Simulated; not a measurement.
# Ba2B2O6Mg, PBE: a self-consistent calculation at fixed positions

Program: an electronic-structure code (development build), plane waves with its own PAW datasets. The cell matches entry 1510685 of the Crystallography Open Database, at 1.019 times its volume per atom.

## Input

Lengths are in Å, energies in eV and positions fractional. Keys for the starting density, mixing and convergence are left out.

```yaml
crystal:
  lattice:
    - [2.688005, 4.655758, 0.0]
    - [-2.688005, 4.655758, 0.0]
    - [0.0, -3.103838, 5.540691]
  atoms:
    - { symbol: Ba, position: [0.22414, 0.22414, 0.67242] }
    - { symbol: Ba, position: [0.77586, 0.77586, 0.32758] }
    - { symbol: B, position: [0.4099, 0.4099, 0.2297] }
    - { symbol: B, position: [0.5901, 0.5901, 0.7703] }
    - { symbol: O, position: [0.2606, 0.7083, 0.2295] }
    - { symbol: O, position: [0.2606, 0.2606, 0.2295] }
    - { symbol: O, position: [0.7083, 0.2606, 0.2295] }
    - { symbol: O, position: [0.7394, 0.2917, 0.7705] }
    - { symbol: O, position: [0.2917, 0.7394, 0.7705] }
    - { symbol: O, position: [0.7394, 0.7394, 0.7705] }
    - { symbol: Mg, position: [0.0, 0.0, 0.0] }
kpoints:
  mp_grid: { grid: [4, 4, 3], shift: [0.0, 0.0, 0.0] }
magnetization:
  spin_polarized: false
scf:
  occupations: { method: fermi_dirac }
  lower_state_search: "off"
hamiltonian:
  pseudopotentials: { kind: paw }
  xc: pbe
basis:
  ecutwfc: 420
```

## Result

- Free energy: -17554.8805 eV per cell, -1595.8982 eV per atom (its zero depends on the PAW datasets)
- Energy extrapolated to zero smearing: -17554.8805 eV per cell
- Valence electrons: 72
- k-points at the start of the run: 17
- Spin: not polarised

Electrons near each atom are the smooth valence density's integral over a sphere (radii in Å: Ba 1.40, B 1.15, O 0.95, Mg 1.40). The spheres may overlap, only waves up to 11 Å⁻¹ are summed, and the values aren't ionic charges.

| Atom | Electrons |
|---|---|
| Ba 1 | 7.41 |
| Ba 2 | 7.41 |
| B 3 | 5.23 |
| B 4 | 5.23 |
| O 5 | 5.86 |
| O 6 | 5.86 |
| O 7 | 5.86 |
| O 8 | 5.86 |
| O 9 | 5.86 |
| O 10 | 5.86 |
| Mg 11 | 9.38 |

Long-wave Fourier components of the smooth valence density, as the integral over the cell of the density times exp(-iG·r), in electrons:

| h k l | d, Å | Re | Im |
|---|---|---|---|
| 0 0 1 | 5.541 | 7.06 | 0.00 |
| 1 1 -1 | 4.483 | 2.70 | 0.00 |
| 0 1 0 | 4.483 | 2.70 | 0.00 |
| 1 0 0 | 4.483 | 2.70 | 0.00 |
| 0 1 -1 | 4.062 | 9.50 | 0.00 |
| 1 0 -1 | 4.062 | 9.50 | 0.00 |
| 1 1 0 | 4.062 | 9.50 | 0.00 |
| 1 1 -2 | 3.100 | 1.48 | 0.00 |
| 0 1 1 | 3.100 | 1.48 | 0.00 |
| 1 0 1 | 3.100 | 1.48 | 0.00 |
| 0 0 2 | 2.770 | -23.6 | 0.00 |
| 0 1 -2 | 2.705 | 18.2 | 0.00 |
| 1 0 -2 | 2.705 | 18.2 | 0.00 |
| 1 1 1 | 2.705 | 18.2 | 0.00 |

This state isn't known to be the ground state.
